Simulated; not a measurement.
# La2In2Se4O2, revPBE: a self-consistent calculation at fixed positions

Program: an electronic-structure code (development build), plane waves with its own PAW datasets. The cell is a known structure type with other elements put in, then strained and with its atoms displaced. It was generated, and needn't be a real material.

## Input

Lengths are in Å, energies in eV and positions fractional. Keys for the starting density, mixing and convergence are left out.

```yaml
crystal:
  lattice:
    - [4.055857, -0.060711, 0.032325]
    - [-0.060884, 4.29275, 0.0352]
    - [0.100823, 0.109481, 12.549494]
  atoms:
    - { symbol: La, position: [0.238392, 0.257809, 0.096209] }
    - { symbol: La, position: [0.747197, 0.750823, 0.903643] }
    - { symbol: In, position: [0.258092, 0.253753, 0.606641] }
    - { symbol: In, position: [0.748717, 0.75065, 0.390848] }
    - { symbol: Se, position: [0.249528, 0.238984, 0.415552] }
    - { symbol: Se, position: [0.749756, 0.744673, 0.581896] }
    - { symbol: Se, position: [0.243898, 0.255026, 0.791211] }
    - { symbol: Se, position: [0.748968, 0.745664, 0.20872] }
    - { symbol: O, position: [0.743228, 0.241388, 0.001114] }
    - { symbol: O, position: [0.248608, 0.748134, 0.000447] }
kpoints:
  mp_grid: { grid: [5, 4, 2], shift: [0.5, 0.0, 0.0] }
magnetization:
  spin_polarized: false
scf:
  occupations: { method: fermi_dirac }
  lower_state_search: "off"
hamiltonian:
  pseudopotentials: { kind: paw }
  xc: revpbe
basis:
  ecutwfc: 420
```

## Result

- Free energy: -46763.9458 eV per cell, -4676.3946 eV per atom (its zero depends on the PAW datasets)
- Energy extrapolated to zero smearing: -46763.9458 eV per cell
- Valence electrons: 124
- k-points at the start of the run: 22
- Spin: not polarised

Electrons near each atom are the smooth valence density's integral over a sphere (radii in Å: La 1.40, In 1.40, Se 1.40, O 0.95). The spheres may overlap, only waves up to 11 Å⁻¹ are summed, and the values aren't ionic charges.

| Atom | Electrons |
|---|---|
| La 1 | 8.26 |
| La 2 | 8.24 |
| In 3 | 11.61 |
| In 4 | 11.63 |
| Se 5 | 15.16 |
| Se 6 | 15.16 |
| Se 7 | 15.22 |
| Se 8 | 15.25 |
| O 9 | 5.69 |
| O 10 | 5.69 |

Long-wave Fourier components of the smooth valence density, as its integral over the cell times exp(-iG·r), in electrons:

| h k l | d, Å | Re | Im |
|---|---|---|---|
| 0 0 1 | 12.547 | -9.74 | -0.42 |
| 0 0 2 | 6.274 | 11.4 | 0.19 |
| 0 1 0 | 4.291 | -0.55 | 0.04 |
| 0 0 3 | 4.182 | -2.33 | 0.02 |
| 0 1 1 | 4.082 | 16.5 | -0.71 |
| 1 0 0 | 4.054 | 0.03 | 0.03 |
| 0 1 -1 | 4.039 | -17.3 | 0.67 |
| 1 0 1 | 3.876 | 17.3 | -0.03 |
| 1 0 -1 | 3.839 | -16.1 | 0.00 |
| 0 1 2 | 3.571 | 7.22 | 1.63 |
| 0 1 -2 | 3.514 | -5.50 | -1.45 |
| 1 0 2 | 3.431 | 6.15 | 0.29 |
| 1 0 -2 | 3.380 | -7.25 | -0.18 |
| 0 0 4 | 3.137 | -10.9 | -0.99 |

This state isn't known to be the ground state.
